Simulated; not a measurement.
# Ba2YbReO6, PBE: a self-consistent calculation at fixed positions

Program: an electronic-structure code (development build), plane waves with its own PAW datasets. The cell is strained, with displaced atoms. It was generated, and needn't be a real material.

## Input

Lengths are in Å, energies in eV and positions fractional. Keys for the starting density, mixing and convergence are left out.

```yaml
crystal:
  lattice:
    - [0.104798, 4.272846, 4.389329]
    - [4.268497, 0.319267, 4.17486]
    - [4.533488, 4.323367, 0.054276]
  atoms:
    - { symbol: Ba, position: [0.238714, 0.257328, 0.250269] }
    - { symbol: Ba, position: [0.738228, 0.757024, 0.757724] }
    - { symbol: Yb, position: [0.478844, 0.483534, 0.498304] }
    - { symbol: Re, position: [0.97683, 0.005932, 0.01078] }
    - { symbol: O, position: [0.751256, 0.265818, 0.235467] }
    - { symbol: O, position: [0.262367, 0.751175, 0.236848] }
    - { symbol: O, position: [0.239874, 0.754907, 0.772022] }
    - { symbol: O, position: [0.743885, 0.248718, 0.761621] }
    - { symbol: O, position: [0.235526, 0.260727, 0.739896] }
    - { symbol: O, position: [0.757448, 0.742366, 0.248086] }
kpoints:
  mp_grid: { grid: [4, 4, 4], shift: [0.0, 0.5, 0.5] }
magnetization:
  spin_polarized: false
scf:
  occupations: { method: fermi_dirac }
  lower_state_search: "off"
hamiltonian:
  pseudopotentials: { kind: paw }
  xc: pbe
basis:
  ecutwfc: 420
```

## Result

- Free energy: -39975.2925 eV per cell, -3997.5293 eV per atom (its zero depends on the PAW datasets)
- Energy extrapolated to zero smearing: -39975.1679 eV per cell
- Valence electrons: 95
- k-points at the start of the run: 32
- Spin: not polarised

Electrons near each atom are the smooth valence density's integral over a sphere (radii in Å: Ba 1.40, Yb 1.40, Re 1.40, O 0.95). The spheres may overlap, only waves up to 11 Å⁻¹ are summed, and the values aren't ionic charges.

| Atom | Electrons |
|---|---|
| Ba 1 | 7.36 |
| Ba 2 | 7.36 |
| Yb 3 | 22.72 |
| Re 4 | 13.58 |
| O 5 | 5.66 |
| O 6 | 5.70 |
| O 7 | 5.59 |
| O 8 | 5.65 |
| O 9 | 5.69 |
| O 10 | 5.62 |

Long-wave Fourier components of the smooth valence density, as the integral over the cell of the density times exp(-iG·r), in electrons:

| h k l | d, Å | Re | Im |
|---|---|---|---|
| 1 1 1 | 5.087 | -7.43 | -4.54 |
| 0 0 1 | 4.988 | -6.68 | -1.01 |
| 1 0 0 | 4.917 | -8.26 | -1.05 |
| 0 1 0 | 4.592 | -9.65 | -2.41 |
| 0 1 1 | 4.333 | 29.4 | 3.20 |
| 1 1 0 | 4.246 | 28.7 | 4.64 |
| 1 0 1 | 4.120 | 28.9 | 3.85 |
| 1 1 2 | 3.128 | 22.8 | 5.58 |
| 1 0 -1 | 3.098 | 22.7 | 3.96 |
| 2 1 1 | 3.060 | 21.5 | 7.58 |
| 1 2 1 | 2.972 | 21.1 | 6.00 |
| 0 1 -1 | 2.863 | 21.0 | 1.70 |
| 1 -1 0 | 2.862 | 20.9 | 2.23 |
| 0 1 2 | 2.678 | -8.78 | -2.90 |

This state isn't known to be the ground state.
